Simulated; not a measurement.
# Pt4C3, r2SCANh: a self-consistent calculation at fixed positions

Program: an electronic-structure code (development build), plane waves with its own PAW datasets. The cell is a crystal's, with a point defect. It was generated, and needn't be a real material.

## Input

Lengths are in Å, energies in eV and positions fractional. Keys for the starting density, mixing and convergence are left out.

```yaml
crystal:
  lattice:
    - [5.348218, -0.007309, 0.012851]
    - [-0.006882, 5.006384, -0.010505]
    - [0.007812, -0.006782, 3.23147]
  atoms:
    - { symbol: Pt, position: [0.17205, 0.033774, 0.287631] }
    - { symbol: Pt, position: [0.797441, 0.001261, 0.741949] }
    - { symbol: Pt, position: [0.745165, 0.501071, 0.683894] }
    - { symbol: Pt, position: [0.286288, 0.479741, 0.276697] }
    - { symbol: C, position: [0.550977, 0.254014, 0.221646] }
    - { symbol: C, position: [0.074005, 0.305278, 0.772582] }
    - { symbol: C, position: [0.935225, 0.666447, 0.263342] }
kpoints:
  mp_grid: { grid: [2, 3, 4], shift: [0, 0, 0] }
magnetization:
  spin_polarized: false
scf:
  occupations: { method: gaussian, width: 0.0964 }
hamiltonian:
  pseudopotentials: { kind: paw }
  xc: r2scanh
basis:
  ecutwfc: 500
```

## Result

The hybrid ran on the mesh above. Its free energy and density were then corrected to a 4×4×6 mesh, by adding the change that an r2SCAN run showed between the two meshes.

- Free energy: -50885.2172 eV per cell, -7269.3167 eV per atom (its zero depends on the PAW datasets)
- Valence electrons: 84
- k-points at the start of the run: 14
- Spin: not polarised

Electrons near each atom are the smooth valence density's integral over a sphere (radii in Å: Pt 1.40, C 1.06). The spheres may overlap, only waves up to 11 Å⁻¹ are summed, and the values aren't ionic charges.

| Atom | Electrons |
|---|---|
| Pt 1 | 17.51 |
| Pt 2 | 17.34 |
| Pt 3 | 17.71 |
| Pt 4 | 17.85 |
| C 5 | 3.91 |
| C 6 | 3.91 |
| C 7 | 3.90 |

Long-wave Fourier components of the smooth valence density, as its integral over the cell times exp(-iG·r), in electrons:

| h k l | d, Å | Re | Im |
|---|---|---|---|
| 1 0 0 | 5.348 | 10.5 | 2.37 |
| 0 1 0 | 5.006 | -2.90 | -8.44 |
| 1 -1 0 | 3.660 | 15.8 | -0.87 |
| 1 1 0 | 3.650 | 5.58 | 2.13 |
| 0 0 1 | 3.231 | -9.31 | -2.98 |
| 1 0 1 | 2.772 | -35.5 | 1.27 |
| 1 0 -1 | 2.760 | 33.4 | -3.07 |
| 0 1 -1 | 2.720 | 4.48 | -1.58 |
| 0 1 1 | 2.710 | 1.14 | 1.40 |
| 2 0 0 | 2.674 | -27.4 | -0.18 |
| 0 2 0 | 2.503 | 30.6 | -2.06 |
| 1 -1 1 | 2.430 | -5.86 | -1.43 |
| 1 1 1 | 2.420 | 2.88 | 2.90 |
| 1 1 -1 | 2.419 | -4.55 | 4.33 |

This state isn't known to be the ground state.
